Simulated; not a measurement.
# Pt4In2Sr4, PBE with spin-orbit coupling: a self-consistent calculation at fixed positions

Program: an electronic-structure code (development build), plane waves with its own PAW datasets. The cell is strained, with displaced atoms. It was generated, and needn't be a real material.

## Input

Lengths are in Å, energies in eV and positions fractional. Keys for the starting density, mixing and convergence are left out.

```yaml
crystal:
  lattice:
    - [5.132968, 2.991278, 0.059061]
    - [5.174541, -3.062544, 0.043885]
    - [1.817983, -0.033612, -8.543793]
  atoms:
    - { symbol: Pt, position: [0.280774, 0.003325, 0.998963] }
    - { symbol: Pt, position: [0.990651, 0.727501, 0.500604] }
    - { symbol: Pt, position: [0.713692, 0.018725, 0.999422] }
    - { symbol: Pt, position: [0.982638, 0.281899, 0.50492] }
    - { symbol: In, position: [0.130771, 0.872141, 0.761129] }
    - { symbol: In, position: [0.881077, 0.12871, 0.256909] }
    - { symbol: Sr, position: [0.508438, 0.194008, 0.646039] }
    - { symbol: Sr, position: [0.798112, 0.498178, 0.855054] }
    - { symbol: Sr, position: [0.492358, 0.783899, 0.352039] }
    - { symbol: Sr, position: [0.219507, 0.495294, 0.14711] }
kpoints:
  mp_grid: { grid: [4, 4, 2], shift: [0.0, 0.0, 0.0] }
magnetization:
  noncollinear: true
  spin_orbit: true
scf:
  occupations: { method: fermi_dirac, width: 0.0104 }
hamiltonian:
  pseudopotentials: { kind: paw_fr }
  xc: pbe
basis:
  ecutwfc: 420
```

## Result

- Free energy: -75616.9024 eV per cell, -7561.6902 eV per atom (its zero depends on the PAW datasets)
- Energy extrapolated to zero smearing: -75616.9012 eV per cell
- Valence electrons: 138
- k-points at the start of the run: 20
- Spin: spinor wavefunctions, with every site's spin moment under 0.01 μB

Electrons near each atom are the smooth valence density's integral over a sphere (radii in Å: Pt 1.40, In 1.40, Sr 1.40). The spheres may overlap, only waves up to 11 Å⁻¹ are summed, and the values aren't ionic charges.

| Atom | Electrons |
|---|---|
| Pt 1 | 16.92 |
| Pt 2 | 16.88 |
| Pt 3 | 16.90 |
| Pt 4 | 16.89 |
| In 5 | 11.51 |
| In 6 | 11.52 |
| Sr 7 | 8.06 |
| Sr 8 | 8.05 |
| Sr 9 | 8.05 |
| Sr 10 | 8.04 |

Long-wave Fourier components of the smooth valence density, as its integral over the cell times exp(-iG·r), in electrons:

| h k l | d, Å | Re | Im |
|---|---|---|---|
| 0 0 1 | 8.561 | 0.41 | 0.61 |
| 0 1 0 | 5.221 | 29.2 | -2.03 |
| 1 0 0 | 5.164 | 27.8 | 1.74 |
| 1 1 0 | 5.051 | 4.78 | -0.91 |
| 1 1 1 | 4.786 | -0.53 | -0.61 |
| 0 1 1 | 4.686 | 19.8 | -0.78 |
| 1 0 1 | 4.625 | -21.4 | -2.89 |
| 0 0 2 | 4.281 | 29.6 | 1.51 |
| 0 1 -1 | 4.260 | 26.6 | -2.34 |
| 1 0 -1 | 4.244 | -27.0 | -3.79 |
| 1 1 -1 | 4.016 | -0.28 | 1.52 |
| 1 1 2 | 3.641 | -3.16 | 3.10 |
| 0 1 2 | 3.499 | -0.46 | -0.62 |
| 1 0 2 | 3.465 | 0.52 | 3.61 |

This state isn't known to be the ground state.
